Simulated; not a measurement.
# La2ZnMgO6, r2SCAN: a self-consistent calculation at fixed positions

Program: an electronic-structure code (development build), plane waves with its own PAW datasets. The cell is a known structure type with other elements put in, then strained and with its atoms displaced. It was generated, and needn't be a real material.

## Input

Lengths are in Å, energies in eV and positions fractional. Keys for the starting density, mixing and convergence are left out.

```yaml
crystal:
  lattice:
    - [0.004612, 5.673405, 0.051141]
    - [5.619314, 0.006084, 0.022858]
    - [2.796396, 2.801813, -3.991034]
  atoms:
    - { symbol: La, position: [0.245553, 0.746129, 0.475753] }
    - { symbol: La, position: [0.737975, 0.249414, 0.523959] }
    - { symbol: Zn, position: [0.999494, 0.004433, 0.990289] }
    - { symbol: Mg, position: [0.488699, 0.471002, 0.027481] }
    - { symbol: O, position: [0.240857, 0.240125, 0.494936] }
    - { symbol: O, position: [0.738176, 0.76277, 0.508366] }
    - { symbol: O, position: [0.223275, 0.250665, 0.016176] }
    - { symbol: O, position: [0.78878, 0.737913, 0.967023] }
    - { symbol: O, position: [0.253713, 0.772072, 0.029133] }
    - { symbol: O, position: [0.721874, 0.211012, 0.018289] }
kpoints:
  mp_grid: { grid: [4, 4, 5], shift: [0.0, 0.0, 0.0] }
magnetization:
  spin_polarized: false
scf:
  occupations: { method: fermi_dirac, width: 0.0125 }
  lower_state_search: "off"
hamiltonian:
  pseudopotentials: { kind: paw }
  xc: r2scan
basis:
  ecutwfc: 500
```

## Result

- Free energy: -21202.3990 eV per cell, -2120.2399 eV per atom (its zero depends on the PAW datasets)
- Energy extrapolated to zero smearing: -21202.3964 eV per cell
- Valence electrons: 80
- k-points at the start of the run: 42
- Spin: not polarised

Electrons near each atom are the smooth valence density's integral over a sphere (radii in Å: La 1.40, Zn 1.40, Mg 1.40, O 0.95). The spheres may overlap, only waves up to 11 Å⁻¹ are summed, and the values aren't ionic charges.

| Atom | Electrons |
|---|---|
| La 1 | 8.03 |
| La 2 | 7.98 |
| Zn 3 | 12.14 |
| Mg 4 | 10.12 |
| O 5 | 5.70 |
| O 6 | 5.61 |
| O 7 | 5.65 |
| O 8 | 5.63 |
| O 9 | 5.65 |
| O 10 | 5.68 |

Long-wave Fourier components of the smooth valence density, as its integral over the cell times exp(-iG·r), in electrons:

| h k l | d, Å | Re | Im |
|---|---|---|---|
| 1 0 0 | 4.679 | 2.40 | -0.79 |
| 0 1 0 | 4.626 | 4.06 | -1.71 |
| 1 0 1 | 4.598 | -1.34 | 1.52 |
| 0 1 1 | 4.592 | 2.86 | -0.14 |
| 0 0 1 | 4.027 | 15.9 | -1.71 |
| 1 1 1 | 3.996 | 15.7 | -0.02 |
| 1 -1 0 | 3.989 | 15.8 | -1.25 |
| 1 1 0 | 2.863 | 13.1 | 2.66 |
| 1 -1 -1 | 2.844 | 12.9 | -2.82 |
| 2 0 1 | 2.836 | 13.9 | 2.30 |
| 1 -1 1 | 2.824 | 13.1 | -0.59 |
| 1 1 2 | 2.811 | 12.4 | -1.96 |
| 0 2 1 | 2.810 | 14.0 | 0.62 |
| 1 0 -1 | 2.444 | 4.63 | -2.23 |

This state isn't known to be the ground state.
